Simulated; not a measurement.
# S4ZnIn2, HSE06: a self-consistent calculation at fixed positions

Program: an electronic-structure code (development build), plane waves with its own PAW datasets. The cell is strained, with displaced atoms. It was generated, and needn't be a real material.

## Input

Lengths are in Å, energies in eV and positions fractional. Keys for the starting density, mixing and convergence are left out.

```yaml
crystal:
  lattice:
    - [3.957355, 0.027994, -0.027399]
    - [-1.954434, 3.289186, 0.02702]
    - [-2.058511, 1.136417, 12.041133]
  atoms:
    - { symbol: S, position: [0.453766, 0.520414, 0.381465] }
    - { symbol: S, position: [0.296238, 0.705171, 0.884674] }
    - { symbol: S, position: [0.874575, 0.135212, 0.614559] }
    - { symbol: S, position: [0.038986, 0.970047, 0.116866] }
    - { symbol: Zn, position: [0.394381, 0.621066, 0.186763] }
    - { symbol: In, position: [0.188894, 0.850819, 0.497324] }
    - { symbol: In, position: [0.928444, 0.070701, 0.811271] }
kpoints:
  mp_grid: { grid: [3, 4, 1], shift: [0, 0, 0] }
magnetization:
  spin_polarized: false
scf:
  occupations: { method: fermi_dirac }
hamiltonian:
  pseudopotentials: { kind: paw }
  xc: hse06
total_charge: -1
basis:
  ecutwfc: 420
```

## Result

The hybrid ran on the mesh above. Its free energy and density were then corrected to a 5×6×2 mesh, by adding the change that a PBE run showed between the two meshes.

- Free energy: -18128.6106 eV per cell, -2589.8015 eV per atom (its zero depends on the PAW datasets)
- Valence electrons: 63
- k-points at the start of the run: 7
- Spin: not polarised

Electrons near each atom are the smooth valence density's integral over a sphere (radii in Å: S 1.32, Zn 1.40, In 1.40). The spheres may overlap, only waves up to 11 Å⁻¹ are summed, and the values aren't ionic charges.

| Atom | Electrons |
|---|---|
| S 1 | 5.46 |
| S 2 | 5.54 |
| S 3 | 5.50 |
| S 4 | 5.42 |
| Zn 5 | 11.37 |
| In 6 | 11.52 |
| In 7 | 11.76 |

Long-wave Fourier components of the smooth valence density, as its integral over the cell times exp(-iG·r), in electrons:

| h k l | d, Å | Re | Im |
|---|---|---|---|
| 0 0 1 | 12.022 | -3.21 | 0.35 |
| 0 0 2 | 6.011 | -2.25 | 0.24 |
| 0 0 3 | 4.007 | -26.5 | -0.52 |
| 1 0 0 | 3.398 | 5.01 | -12.1 |
| 1 -1 -1 | 3.363 | 6.19 | 12.0 |
| 1 0 -1 | 3.362 | 8.29 | -11.1 |
| 1 -1 0 | 3.306 | 4.99 | 12.8 |
| 0 1 0 | 3.287 | 6.88 | 10.8 |
| 0 1 1 | 3.254 | 6.89 | 11.9 |
| 1 0 1 | 3.186 | -9.69 | 16.6 |
| 1 -1 -2 | 3.176 | -9.32 | -16.7 |
| 1 0 -2 | 3.097 | 3.90 | -7.65 |
| 0 1 -1 | 3.093 | -10.9 | -14.3 |
| 1 -1 1 | 3.036 | 4.03 | 7.70 |

This state isn't known to be the ground state.
